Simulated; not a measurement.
# OsCl6K, a composed functional: a self-consistent calculation at fixed positions

Program: an electronic-structure code (development build), plane waves with its own PAW datasets. The cell is a known structure type with other elements put in, at an estimated volume. It was generated, and needn't be a real material.

## Input

Lengths are in Å, energies in eV and positions fractional. Keys for the starting density, mixing and convergence are left out.

```yaml
crystal:
  lattice:
    - [6.18164708, 0.0, 0.0]
    - [-0.77262522, 6.13316958, 0.0]
    - [-0.77262522, -0.87605753, 6.07028782]
  atoms:
    - { symbol: Os, position: [0.0, 0.0, 0.0] }
    - { symbol: Cl, position: [0.717, 0.789, 0.103] }
    - { symbol: Cl, position: [0.103, 0.717, 0.789] }
    - { symbol: Cl, position: [0.789, 0.103, 0.717] }
    - { symbol: Cl, position: [0.283, 0.211, 0.897] }
    - { symbol: Cl, position: [0.897, 0.283, 0.211] }
    - { symbol: Cl, position: [0.211, 0.897, 0.283] }
    - { symbol: K, position: [0.5, 0.5, 0.5] }
kpoints:
  mp_grid: { grid: [3, 3, 3], shift: [0.0, 0.0, 0.0] }
magnetization:
  spin_polarized: false
scf:
  occupations: { method: fermi_dirac }
  lower_state_search: "off"
hamiltonian:
  pseudopotentials: { kind: paw }
  xc: { exchange: { pbe: 0.78, b88: 0.22 }, correlation: pbe }
basis:
  ecutwfc: 420
```

## Result

- Free energy: -19419.6903 eV per cell, -2427.4613 eV per atom (its zero depends on the PAW datasets)
- Energy extrapolated to zero smearing: -19419.5469 eV per cell
- Valence electrons: 67
- k-points at the start of the run: 6
- Spin: not polarised

Electrons near each atom are the smooth valence density's integral over a sphere (radii in Å: Os 1.40, Cl 1.28, K 1.40). The spheres may overlap, only waves up to 11 Å⁻¹ are summed, and the values aren't ionic charges.

| Atom | Electrons |
|---|---|
| Os 1 | 15.19 |
| Cl 2 | 6.27 |
| Cl 3 | 6.27 |
| Cl 4 | 6.27 |
| Cl 5 | 6.27 |
| Cl 6 | 6.27 |
| Cl 7 | 6.27 |
| K 8 | 7.76 |

Long-wave Fourier components of the smooth valence density, as its integral over the cell times exp(-iG·r), in electrons:

| h k l | d, Å | Re | Im |
|---|---|---|---|
| 1 0 0 | 6.070 | 16.1 | 0.00 |
| 0 0 1 | 6.070 | 16.1 | 0.00 |
| 0 1 0 | 6.070 | 16.1 | 0.00 |
| 1 0 -1 | 4.636 | 16.1 | 0.00 |
| 1 -1 0 | 4.636 | 16.1 | 0.00 |
| 0 1 -1 | 4.636 | 16.1 | 0.00 |
| 1 0 1 | 4.015 | 19.2 | 0.00 |
| 1 1 0 | 4.015 | 19.2 | 0.00 |
| 0 1 1 | 4.015 | 19.2 | 0.00 |
| 1 -1 1 | 3.684 | 10.1 | 0.00 |
| 1 1 -1 | 3.684 | 10.1 | 0.00 |
| 1 -1 -1 | 3.684 | 10.1 | 0.00 |
| 1 1 1 | 3.091 | -12.8 | 0.00 |
| 2 0 0 | 3.035 | 3.31 | 0.00 |

This state isn't known to be the ground state.
